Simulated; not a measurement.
# Sr3Fe2Pd2O5, r2SCAN with spin-orbit coupling: a self-consistent calculation at fixed positions

Program: an electronic-structure code (development build), plane waves with its own PAW datasets. The cell is a known structure type with other elements put in, then strained and with its atoms displaced. It was generated, and needn't be a real material.

## Input

Lengths are in Å, energies in eV and positions fractional. Keys for the starting density, mixing and convergence are left out.

```yaml
crystal:
  lattice:
    - [0.070641, 3.800304, -0.051102]
    - [3.793406, 0.070641, 0.032286]
    - [1.834617, 2.089646, -11.315832]
  atoms:
    - { symbol: Sr, position: [0.547571, 0.507844, 0.991765] }
    - { symbol: Sr, position: [0.338669, 0.327337, 0.307931] }
    - { symbol: Sr, position: [0.68731, 0.636459, 0.695957] }
    - { symbol: Fe, position: [0.075556, 0.112528, 0.851784] }
    - { symbol: Fe, position: [0.910886, 0.917109, 0.156257] }
    - { symbol: Pd, position: [0.187272, 0.219987, 0.588976] }
    - { symbol: Pd, position: [0.765018, 0.750264, 0.409306] }
    - { symbol: O, position: [0.969213, 0.064582, 0.002897] }
    - { symbol: O, position: [0.568199, 0.054551, 0.812767] }
    - { symbol: O, position: [0.106775, 0.600582, 0.8002] }
    - { symbol: O, position: [0.463204, 0.87793, 0.177144] }
    - { symbol: O, position: [0.885476, 0.400458, 0.177183] }
kpoints:
  mp_grid: { grid: [5, 5, 2], shift: [0.0, 0.5, 0.0] }
magnetization:
  noncollinear: true
  spin_orbit: true
scf:
  occupations: { method: cold, width: 0.0313 }
hamiltonian:
  pseudopotentials: { kind: paw_fr }
  xc: r2scan
basis:
  ecutwfc: 500
```

## Result

- Free energy: -36423.0583 eV per cell, -3035.2549 eV per atom (its zero depends on the PAW datasets)
- Energy extrapolated to zero smearing: -36423.0585 eV per cell
- Valence electrons: 128
- k-points at the start of the run: 26
- Spin: spinor wavefunctions, with every site's spin moment under 0.01 μB

Electrons near each atom are the smooth valence density's integral over a sphere (radii in Å: Sr 1.40, Fe 1.40, Pd 1.40, O 0.95). The spheres may overlap, only waves up to 11 Å⁻¹ are summed, and the values aren't ionic charges.

| Atom | Electrons |
|---|---|
| Sr 1 | 8.15 |
| Sr 2 | 8.33 |
| Sr 3 | 8.51 |
| Fe 4 | 17.05 |
| Fe 5 | 17.39 |
| Pd 6 | 17.22 |
| Pd 7 | 17.24 |
| O 8 | 5.90 |
| O 9 | 5.76 |
| O 10 | 5.78 |
| O 11 | 5.83 |
| O 12 | 5.77 |

Long-wave Fourier components of the smooth valence density, as its integral over the cell times exp(-iG·r), in electrons:

| h k l | d, Å | Re | Im |
|---|---|---|---|
| 0 0 1 | 11.302 | 6.49 | 0.31 |
| 0 0 2 | 5.651 | -9.95 | -0.10 |
| 0 0 3 | 3.767 | -18.7 | -0.72 |
| 1 0 1 | 3.762 | 24.5 | 6.08 |
| 0 1 0 | 3.750 | 15.4 | -2.32 |
| 1 0 0 | 3.728 | 20.6 | 6.22 |
| 0 1 1 | 3.728 | 27.2 | -2.95 |
| 1 0 2 | 3.429 | -3.25 | -2.79 |
| 0 1 -1 | 3.411 | -5.02 | -1.79 |
| 0 1 2 | 3.362 | -5.95 | -4.79 |
| 1 0 -1 | 3.354 | -9.44 | -0.11 |
| 1 0 3 | 2.948 | 7.79 | 3.60 |
| 0 1 -2 | 2.931 | 2.46 | -1.14 |
| 0 1 3 | 2.880 | 7.94 | 1.67 |

A later search on this cell and these settings reached a state 182 meV per atom lower, so the state above isn't the ground state.
